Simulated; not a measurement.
# Ir2LiO6Ag3, r2SCAN: a self-consistent calculation at fixed positions

Program: an electronic-structure code (development build), plane waves with its own PAW datasets. The cell matches entry 7700108 of the Crystallography Open Database, at 1.015 times its volume per atom.

## Input

Lengths are in Å, energies in eV and positions fractional. Keys for the starting density, mixing and convergence are left out.

```yaml
crystal:
  lattice:
    - [2.656725, 4.5982, 0.0]
    - [2.656725, -4.5982, 0.0]
    - [1.808666, 0.0, -6.28067]
  atoms:
    - { symbol: Ir, position: [0.3339, 0.6661, 0.0] }
    - { symbol: Ir, position: [0.6661, 0.3339, 0.0] }
    - { symbol: Li, position: [0.0, 0.0, 0.0] }
    - { symbol: O, position: [0.405, 0.405, 0.81] }
    - { symbol: O, position: [0.595, 0.595, 0.19] }
    - { symbol: O, position: [0.727, 0.063, 0.834] }
    - { symbol: O, position: [0.937, 0.273, 0.166] }
    - { symbol: O, position: [0.273, 0.937, 0.166] }
    - { symbol: O, position: [0.063, 0.727, 0.834] }
    - { symbol: Ag, position: [0.832, 0.168, 0.5] }
    - { symbol: Ag, position: [0.168, 0.832, 0.5] }
    - { symbol: Ag, position: [0.5, 0.5, 0.5] }
kpoints:
  mp_grid: { grid: [4, 4, 3], shift: [0.0, 0.0, 0.0] }
magnetization:
  spin_polarized: false
scf:
  occupations: { method: fermi_dirac }
  lower_state_search: "off"
hamiltonian:
  pseudopotentials: { kind: paw }
  xc: r2scan
basis:
  ecutwfc: 500
```

## Result

- Free energy: -50319.0266 eV per cell, -4193.2522 eV per atom (its zero depends on the PAW datasets)
- Energy extrapolated to zero smearing: -50318.8878 eV per cell
- Valence electrons: 130
- k-points at the start of the run: 17
- Spin: not polarised

Electrons near each atom are the smooth valence density's integral over a sphere (radii in Å: Ir 1.40, Li 1.40, O 0.95, Ag 1.40). The spheres may overlap, only waves up to 11 Å⁻¹ are summed, and the values aren't ionic charges.

| Atom | Electrons |
|---|---|
| Ir 1 | 16.08 |
| Ir 2 | 16.08 |
| Li 3 | 3.45 |
| O 4 | 5.69 |
| O 5 | 5.69 |
| O 6 | 5.68 |
| O 7 | 5.68 |
| O 8 | 5.68 |
| O 9 | 5.68 |
| Ag 10 | 18.08 |
| Ag 11 | 18.08 |
| Ag 12 | 18.37 |

Long-wave Fourier components of the smooth valence density, as its integral over the cell times exp(-iG·r), in electrons:

| h k l | d, Å | Re | Im |
|---|---|---|---|
| 0 0 1 | 6.281 | -3.69 | 0.00 |
| 1 -1 0 | 4.598 | -11.4 | 0.00 |
| 0 1 0 | 4.464 | -11.4 | 0.00 |
| 1 0 0 | 4.464 | -11.4 | 0.00 |
| 0 1 1 | 4.143 | -9.12 | 0.00 |
| 1 0 1 | 4.143 | -9.12 | 0.00 |
| 1 -1 1 | 3.710 | -10.4 | 0.00 |
| 1 -1 -1 | 3.710 | -10.4 | 0.00 |
| 0 1 -1 | 3.283 | -7.67 | 0.00 |
| 1 0 -1 | 3.283 | -7.67 | 0.00 |
| 0 0 2 | 3.140 | 45.7 | 0.00 |
| 0 1 2 | 2.923 | -7.21 | 0.00 |
| 1 0 2 | 2.923 | -7.21 | 0.00 |
| 1 1 1 | 2.633 | -32.4 | 0.00 |

This state isn't known to be the ground state.
